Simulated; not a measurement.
# Se6Ga2Tl2, PBE with spin-orbit coupling: a self-consistent calculation at fixed positions

Program: an electronic-structure code (development build), plane waves with its own PAW datasets. The cell is a known structure type with other elements put in, at an estimated volume. It was generated, and needn't be a real material.

## Input

Lengths are in Å, energies in eV and positions fractional. Keys for the starting density, mixing and convergence are left out.

```yaml
crystal:
  lattice:
    - [-2.918166, 0.0, 6.591438]
    - [6.321801, 0.0, 0.0]
    - [1.701818, 6.207283, 3.295719]
  atoms:
    - { symbol: Se, position: [0.07831, 0.09689, 0.86722] }
    - { symbol: Se, position: [0.94553, 0.46411, 0.13278] }
    - { symbol: Ga, position: [0.7241, 0.8051, 0.0478] }
    - { symbol: Ga, position: [0.7719, 0.3529, 0.9522] }
    - { symbol: Se, position: [0.51661, 0.96001, 0.10538] }
    - { symbol: Se, position: [0.62199, 0.56539, 0.89462] }
    - { symbol: Se, position: [0.69343, 0.57983, 0.33474] }
    - { symbol: Se, position: [0.02817, 0.41457, 0.66526] }
    - { symbol: Tl, position: [0.11348, 0.0855, 0.35108] }
    - { symbol: Tl, position: [0.46456, 0.93658, 0.64892] }
kpoints:
  mp_grid: { grid: [3, 4, 3], shift: [0.5, 0.0, 0.5] }
magnetization:
  noncollinear: true
  spin_orbit: true
scf:
  occupations: { method: gaussian, width: 0.0776 }
hamiltonian:
  pseudopotentials: { kind: paw_fr }
  xc: pbe
basis:
  ecutwfc: 420
```

## Result

- Free energy: -63339.8161 eV per cell, -6333.9816 eV per atom (its zero depends on the PAW datasets)
- Energy extrapolated to zero smearing: -63339.8161 eV per cell
- Valence electrons: 148
- k-points at the start of the run: 19
- Spin: spinor wavefunctions, with every site's spin moment under 0.01 μB

Electrons near each atom are the smooth valence density's integral over a sphere (radii in Å: Se 1.40, Ga 1.40, Tl 1.40). The spheres may overlap, only waves up to 11 Å⁻¹ are summed, and the values aren't ionic charges.

| Atom | Electrons |
|---|---|
| Se 1 | 15.20 |
| Se 2 | 15.20 |
| Ga 3 | 13.59 |
| Ga 4 | 13.59 |
| Se 5 | 15.55 |
| Se 6 | 15.55 |
| Se 7 | 15.22 |
| Se 8 | 15.22 |
| Tl 9 | 11.12 |
| Tl 10 | 11.12 |

Long-wave Fourier components of the smooth valence density, as its integral over the cell times exp(-iG·r), in electrons:

| h k l | d, Å | Re | Im |
|---|---|---|---|
| 0 0 1 | 6.207 | 37.0 | 0.00 |
| 1 0 0 | 5.822 | 7.85 | 33.7 |
| 1 0 1 | 5.822 | 7.85 | 33.7 |
| 0 1 0 | 5.240 | -10.2 | -2.09 |
| 0 1 1 | 5.240 | 10.2 | 2.09 |
| 1 -1 1 | 4.165 | -10.7 | -2.62 |
| 1 -1 -1 | 4.165 | 10.7 | 2.62 |
| 1 0 2 | 3.505 | -16.1 | 19.6 |
| 1 0 -1 | 3.505 | -16.1 | 19.6 |
| 2 -1 0 | 3.410 | 12.8 | 8.99 |
| 2 -1 1 | 3.410 | -12.8 | -8.99 |
| 0 1 -1 | 3.365 | -12.2 | 2.11 |
| 0 1 2 | 3.365 | 12.2 | -2.11 |
| 2 0 1 | 3.296 | 1.18 | 8.07 |

This state isn't known to be the ground state.
